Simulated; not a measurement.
# N2S2Hf2, r2SCAN: a self-consistent calculation at fixed positions

Program: an electronic-structure code (development build), plane waves with its own PAW datasets. The cell is a known structure type with other elements put in, at an estimated volume. It was generated, and needn't be a real material.

## Input

Lengths are in Å, energies in eV and positions fractional. Keys for the starting density, mixing and convergence are left out.

```yaml
crystal:
  lattice:
    - [3.38195, 0.0, 0.0]
    - [0.0, 3.38195, 0.0]
    - [0.0, 0.0, 7.686249]
  atoms:
    - { symbol: "N", position: [0.0, 0.0, 0.0] }
    - { symbol: "N", position: [0.5, 0.5, 0.0] }
    - { symbol: S, position: [0.0, 0.5, 0.615] }
    - { symbol: S, position: [0.5, 0.0, 0.385] }
    - { symbol: Hf, position: [0.0, 0.5, 0.269] }
    - { symbol: Hf, position: [0.5, 0.0, 0.731] }
kpoints:
  mp_grid: { grid: [5, 5, 3], shift: [0.5, 0.5, 0.0] }
magnetization:
  spin_polarized: false
scf:
  occupations: { method: methfessel_paxton, width: 0.0329 }
  lower_state_search: "off"
hamiltonian:
  pseudopotentials: { kind: paw }
  xc: r2scan
basis:
  ecutwfc: 500
```

## Result

- Free energy: -34049.4691 eV per cell, -5674.9115 eV per atom (its zero depends on the PAW datasets)
- Energy extrapolated to zero smearing: -34049.4686 eV per cell
- Valence electrons: 74
- k-points at the start of the run: 12
- Spin: not polarised

Electrons near each atom are the smooth valence density's integral over a sphere (radii in Å: N 1.02, S 1.32, Hf 1.40). The spheres may overlap, only waves up to 11 Å⁻¹ are summed, and the values aren't ionic charges.

| Atom | Electrons |
|---|---|
| N 1 | 4.37 |
| N 2 | 4.37 |
| S 3 | 5.73 |
| S 4 | 5.73 |
| Hf 5 | 23.93 |
| Hf 6 | 23.93 |

Long-wave Fourier components of the smooth valence density, as its integral over the cell times exp(-iG·r), in electrons:

| h k l | d, Å | Re | Im |
|---|---|---|---|
| 0 0 1 | 7.686 | -4.11 | 0.00 |
| 0 0 2 | 3.843 | -29.7 | 0.00 |
| 0 1 1 | 3.095 | 0.00 | 31.4 |
| 0 1 -1 | 3.095 | 0.00 | -31.4 |
| 1 0 1 | 3.095 | 0.00 | -31.4 |
| 1 0 -1 | 3.095 | 0.00 | 31.4 |
| 0 0 3 | 2.562 | 18.9 | 0.00 |
| 0 1 2 | 2.539 | 0.00 | -3.59 |
| 0 1 -2 | 2.539 | 0.00 | 3.59 |
| 1 0 2 | 2.539 | 0.00 | 3.59 |
| 1 0 -2 | 2.539 | 0.00 | -3.59 |
| 1 1 0 | 2.391 | -27.2 | 0.00 |
| 1 -1 0 | 2.391 | -27.2 | 0.00 |
| 1 1 1 | 2.283 | 10.3 | 0.00 |

This state isn't known to be the ground state.
